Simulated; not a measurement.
# Tb4Se3N3, r2SCAN: a self-consistent calculation at fixed positions

Program: an electronic-structure code (development build), plane waves with its own PAW datasets. The cell is a crystal's, with a point defect. It was generated, and needn't be a real material.

## Input

Lengths are in Å, energies in eV and positions fractional. Keys for the starting density, mixing and convergence are left out.

```yaml
crystal:
  lattice:
    - [-0.031175, 3.946402, 0.014764]
    - [6.744764, -2.02592, -0.062055]
    - [0.082326, 1.943435, -7.902717]
  atoms:
    - { symbol: Tb, position: [0.09936, 0.875713, 0.651066] }
    - { symbol: Tb, position: [0.91255, 0.113872, 0.34229] }
    - { symbol: Se, position: [0.998925, 0.993702, 0.020553] }
    - { symbol: "N", position: [0.287271, 0.93284, 0.363844] }
    - { symbol: "N", position: [0.72984, 0.091146, 0.643282] }
    - { symbol: Se, position: [0.36084, 0.535047, 0.780328] }
    - { symbol: Se, position: [0.608473, 0.452558, 0.216451] }
    - { symbol: Tb, position: [0.288003, 0.741709, 0.156576] }
    - { symbol: Tb, position: [0.671882, 0.286254, 0.857163] }
    - { symbol: "N", position: [0.655212, 0.540958, 0.511469] }
kpoints:
  mp_grid: { grid: [5, 3, 3], shift: [0.0, 0.5, 0.0] }
magnetization:
  spin_polarized: false
scf:
  occupations: { method: cold, width: 0.1544 }
hamiltonian:
  pseudopotentials: { kind: paw }
  xc: r2scan
basis:
  ecutwfc: 500
```

## Result

- Free energy: -57405.8337 eV per cell, -5740.5834 eV per atom (its zero depends on the PAW datasets)
- Energy extrapolated to zero smearing: -57405.8354 eV per cell
- Valence electrons: 139
- k-points at the start of the run: 23
- Spin: not polarised

Electrons near each atom are the smooth valence density's integral over a sphere (radii in Å: Tb 1.40, Se 1.40, N 1.02). The spheres may overlap, only waves up to 11 Å⁻¹ are summed, and the values aren't ionic charges.

| Atom | Electrons |
|---|---|
| Tb 1 | 16.76 |
| Tb 2 | 16.87 |
| Se 3 | 15.31 |
| N 4 | 4.93 |
| N 5 | 4.80 |
| Se 6 | 15.20 |
| Se 7 | 15.11 |
| Tb 8 | 16.97 |
| Tb 9 | 16.96 |
| N 10 | 4.34 |

Long-wave Fourier components of the smooth valence density, as its integral over the cell times exp(-iG·r), in electrons:

| h k l | d, Å | Re | Im |
|---|---|---|---|
| 0 0 1 | 7.909 | 10.7 | -2.71 |
| 0 1 0 | 6.727 | 10.1 | 1.21 |
| 0 1 1 | 5.177 | -4.08 | -7.61 |
| 0 1 -1 | 5.073 | -11.5 | 3.27 |
| 0 0 2 | 3.954 | -26.9 | -3.98 |
| 1 -1 0 | 3.708 | 6.02 | -7.77 |
| 1 -1 1 | 3.687 | 4.17 | -1.99 |
| 1 0 0 | 3.669 | 3.94 | -0.32 |
| 1 0 1 | 3.667 | -3.70 | -5.10 |
| 0 1 2 | 3.440 | 55.8 | -3.01 |
| 0 1 -2 | 3.379 | -12.0 | 4.54 |
| 0 2 0 | 3.364 | 17.5 | 4.51 |
| 0 2 1 | 3.118 | -13.6 | 4.52 |
| 1 -1 -1 | 3.103 | -6.03 | 1.03 |

This state isn't known to be the ground state.
